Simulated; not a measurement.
# Mg8Ca4, a composed functional: a self-consistent calculation at fixed positions

Program: an electronic-structure code (development build), plane waves with its own PAW datasets. The cell is strained, with displaced atoms. It was generated, and needn't be a real material.

## Input

Lengths are in Å, energies in eV and positions fractional. Keys for the starting density, mixing and convergence are left out.

```yaml
crystal:
  lattice:
    - [3.101837, 5.301875, 0.043937]
    - [-3.118804, 5.311671, 0.062118]
    - [-0.029494, 0.099331, 9.874921]
  atoms:
    - { symbol: Mg, position: [0.018275, 0.961184, 0.025464] }
    - { symbol: Mg, position: [0.002431, 0.022773, 0.460069] }
    - { symbol: Mg, position: [0.744945, 0.851561, 0.215705] }
    - { symbol: Mg, position: [0.101132, 0.691938, 0.734027] }
    - { symbol: Mg, position: [0.378294, 0.800092, 0.274317] }
    - { symbol: Mg, position: [0.128815, 0.25908, 0.763783] }
    - { symbol: Mg, position: [0.895406, 0.277397, 0.272688] }
    - { symbol: Mg, position: [0.698894, 0.143651, 0.781636] }
    - { symbol: Ca, position: [0.262473, 0.338606, 0.071699] }
    - { symbol: Ca, position: [0.678267, 0.61142, 0.576191] }
    - { symbol: Ca, position: [0.285472, 0.388136, 0.465986] }
    - { symbol: Ca, position: [0.707649, 0.673835, 0.972632] }
kpoints:
  mp_grid: { grid: [4, 4, 2], shift: [0.0, 0.0, 0.0] }
magnetization:
  spin_polarized: false
scf:
  occupations: { method: fermi_dirac }
  lower_state_search: "off"
hamiltonian:
  pseudopotentials: { kind: paw }
  xc:
    exchange: { pbe: { weight: 1.0, kappa: 0.783, mu: 0.1111 } }
    correlation: { pbe: { weight: 1.0, beta: 0.0685 } }
basis:
  ecutwfc: 420
```

## Result

- Free energy: -22407.9475 eV per cell, -1867.3290 eV per atom (its zero depends on the PAW datasets)
- Energy extrapolated to zero smearing: -22407.7990 eV per cell
- Valence electrons: 120
- k-points at the start of the run: 20
- Spin: not polarised

Electrons near each atom are the smooth valence density's integral over a sphere (radii in Å: Mg 1.40, Ca 1.40). The spheres may overlap, only waves up to 11 Å⁻¹ are summed, and the values aren't ionic charges.

| Atom | Electrons |
|---|---|
| Mg 1 | 8.93 |
| Mg 2 | 9.01 |
| Mg 3 | 9.03 |
| Mg 4 | 8.97 |
| Mg 5 | 9.01 |
| Mg 6 | 8.95 |
| Mg 7 | 9.04 |
| Mg 8 | 8.87 |
| Ca 9 | 8.43 |
| Ca 10 | 8.39 |
| Ca 11 | 8.40 |
| Ca 12 | 8.48 |

Long-wave Fourier components of the smooth valence density, as its integral over the cell times exp(-iG·r), in electrons:

| h k l | d, Å | Re | Im |
|---|---|---|---|
| 0 0 1 | 9.873 | 1.37 | -3.91 |
| 0 1 0 | 5.374 | 5.26 | 0.49 |
| 1 0 0 | 5.359 | 20.2 | 2.83 |
| 1 1 0 | 5.306 | 0.50 | -2.16 |
| 0 0 2 | 4.937 | -9.70 | -0.65 |
| 0 1 1 | 4.750 | 12.1 | -5.06 |
| 1 0 1 | 4.720 | 2.82 | 9.27 |
| 1 1 1 | 4.713 | -20.6 | 2.47 |
| 1 0 -1 | 4.700 | -0.10 | -0.69 |
| 0 1 -1 | 4.690 | -0.31 | 11.2 |
| 1 1 -1 | 4.635 | 4.22 | 6.88 |
| 0 1 2 | 3.663 | 2.83 | 7.90 |
| 1 1 2 | 3.651 | 5.27 | 9.39 |
| 1 0 2 | 3.640 | 0.55 | -2.93 |

This state isn't known to be the ground state.
